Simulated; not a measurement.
# Y3F9, r2SCAN: a self-consistent calculation at fixed positions

Program: an electronic-structure code (development build), plane waves with its own PAW datasets. The cell is a slab in vacuum. It was generated, and needn't be a real material.

## Input

Lengths are in Å, energies in eV and positions fractional. Keys for the starting density, mixing and convergence are left out.

```yaml
crystal:
  lattice:
    - [5.649397, 0.0, 0.0]
    - [-0.00837, 5.196817, 0.0]
    - [0.0, 0.0, 13.356466]
  atoms:
    - { symbol: "Y", position: [0.524078, 0.517579, 0.059225] }
    - { symbol: "Y", position: [0.016314, 0.521078, 0.255387] }
    - { symbol: "Y", position: [0.499022, 0.98489, 0.265327] }
    - { symbol: F, position: [0.494725, 0.515981, 0.265804] }
    - { symbol: F, position: [0.240393, 0.273813, 0.142912] }
    - { symbol: F, position: [0.75047, 0.260324, 0.147285] }
    - { symbol: F, position: [0.75117, 0.737028, 0.143888] }
    - { symbol: F, position: [0.259172, 0.732888, 0.152475] }
    - { symbol: F, position: [0.244792, 0.753091, 0.36985] }
    - { symbol: F, position: [0.770079, 0.753426, 0.374579] }
    - { symbol: F, position: [0.762327, 0.306221, 0.367861] }
    - { symbol: F, position: [0.255596, 0.262386, 0.365134] }
kpoints:
  mp_grid: { grid: [3, 4, 1], shift: [0.5, 0.0, 0.0] }
magnetization:
  spin_polarized: false
scf:
  occupations: { method: gaussian, width: 0.0371 }
  lower_state_search: "off"
hamiltonian:
  pseudopotentials: { kind: paw }
  xc: r2scan
basis:
  ecutwfc: 500
```

## Result

- Free energy: -18881.9142 eV per cell, -1573.4929 eV per atom (its zero depends on the PAW datasets)
- Energy extrapolated to zero smearing: -18881.9112 eV per cell
- Valence electrons: 96
- k-points at the start of the run: 7
- Spin: not polarised

Electrons near each atom are the smooth valence density's integral over a sphere (radii in Å: Y 1.40, F 0.96). The spheres may overlap, only waves up to 11 Å⁻¹ are summed, and the values aren't ionic charges.

| Atom | Electrons |
|---|---|
| Y 1 | 8.83 |
| Y 2 | 8.68 |
| Y 3 | 8.57 |
| F 4 | 6.73 |
| F 5 | 6.74 |
| F 6 | 6.75 |
| F 7 | 6.79 |
| F 8 | 6.79 |
| F 9 | 6.68 |
| F 10 | 6.63 |
| F 11 | 6.63 |
| F 12 | 6.66 |

Long-wave Fourier components of the smooth valence density, as its integral over the cell times exp(-iG·r), in electrons:

| h k l | d, Å | Re | Im |
|---|---|---|---|
| 0 0 1 | 13.357 | 4.76 | -74.0 |
| 0 0 2 | 6.678 | -26.8 | -1.38 |
| 1 0 0 | 5.649 | -13.3 | -0.01 |
| 1 0 1 | 5.203 | -7.93 | 9.58 |
| 1 0 -1 | 5.203 | -5.83 | -7.34 |
| 0 1 0 | 5.197 | -19.5 | 3.68 |
| 0 1 1 | 4.843 | -3.88 | 13.0 |
| 0 1 -1 | 4.843 | -9.45 | -13.5 |
| 0 0 3 | 4.452 | 3.76 | -12.0 |
| 1 0 2 | 4.313 | 2.19 | 6.56 |
| 1 0 -2 | 4.313 | 0.24 | -1.21 |
| 0 1 2 | 4.101 | 1.94 | 3.15 |
| 0 1 -2 | 4.101 | 2.77 | -5.63 |
| 1 -1 0 | 3.828 | -0.06 | -0.03 |

This state isn't known to be the ground state.
